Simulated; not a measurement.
# AlLi2PtNdSb, a composed functional: a self-consistent calculation at fixed positions

Program: an electronic-structure code (development build), plane waves with its own PAW datasets. The cell is a stack of two films. It was generated, and needn't be a real material.

## Input

Lengths are in Å, energies in eV and positions fractional. Keys for the starting density, mixing and convergence are left out.

```yaml
crystal:
  lattice:
    - [4.310161, 0.00032, 0.003888]
    - [-0.000453, -6.108134, -0.003914]
    - [0.004118, 0.002931, 4.579409]
  atoms:
    - { symbol: Al, position: [0.271875, 0.131019, 0.210044] }
    - { symbol: Li, position: [0.271576, 0.638359, 0.226558] }
    - { symbol: Li, position: [0.770645, 0.386897, 0.209619] }
    - { symbol: Pt, position: [0.766124, 0.888497, 0.219918] }
    - { symbol: Nd, position: [0.233517, 0.914626, 0.692506] }
    - { symbol: Sb, position: [0.238918, 0.408503, 0.69511] }
kpoints:
  mp_grid: { grid: [4, 3, 4], shift: [0.5, 0.0, 0.0] }
magnetization:
  spin_polarized: true
scf:
  occupations: { method: fermi_dirac }
hamiltonian:
  pseudopotentials: { kind: paw }
  xc: { exchange: { rpbe: 0.31, slater: 0.69 }, correlation: lyp }
basis:
  ecutwfc: 420
```

## Result

- Free energy: -26666.8708 eV per cell, -4444.4785 eV per atom (its zero depends on the PAW datasets)
- Energy extrapolated to zero smearing: -26666.7304 eV per cell
- Valence electrons: 56
- k-points at the start of the run: 24
- Spin: collinear
- Total spin moment of the cell: about 3.5 μB

Electrons near each atom are the smooth valence density's integral over a sphere (radii in Å: Al 1.40, Li 1.40, Pt 1.40, Nd 1.40, Sb 1.40). The spheres may overlap, only waves up to 11 Å⁻¹ are summed, and the values aren't ionic charges. The spin moments are the program's own, from other spheres that don't overlap.

| Atom | Electrons | Spin moment, μB |
|---|---|---|
| Al 1 | 2.39 | 0.03 |
| Li 2 | 3.13 | 0.02 |
| Li 3 | 2.67 | 0.00 |
| Pt 4 | 16.97 | -0.03 |
| Nd 5 | 11.76 | 3.16 |
| Sb 6 | 13.26 | -0.01 |

Long-wave Fourier components of the smooth valence density, as its integral over the cell times exp(-iG·r), in electrons:

| h k l | d, Å | Re | Im |
|---|---|---|---|
| 0 1 0 | 6.108 | 8.81 | 7.80 |
| 0 0 1 | 4.579 | -3.44 | -0.02 |
| 1 0 0 | 4.310 | 2.99 | -8.05 |
| 0 1 -1 | 3.666 | -7.26 | 10.8 |
| 0 1 1 | 3.662 | 11.0 | -7.38 |
| 1 -1 0 | 3.522 | 8.13 | 9.67 |
| 1 1 0 | 3.521 | -6.18 | 10.8 |
| 1 0 1 | 3.141 | 25.3 | 7.98 |
| 1 0 -1 | 3.136 | -25.8 | 7.49 |
| 0 2 0 | 3.054 | 8.72 | 24.2 |
| 1 -1 1 | 2.795 | 5.43 | -2.77 |
| 1 1 1 | 2.792 | 5.48 | 2.74 |
| 1 1 -1 | 2.791 | -5.93 | -1.29 |
| 1 -1 -1 | 2.789 | -4.59 | 3.96 |

This state isn't known to be the ground state. An open f shell has many self-consistent states, and a run often ends in a higher one.
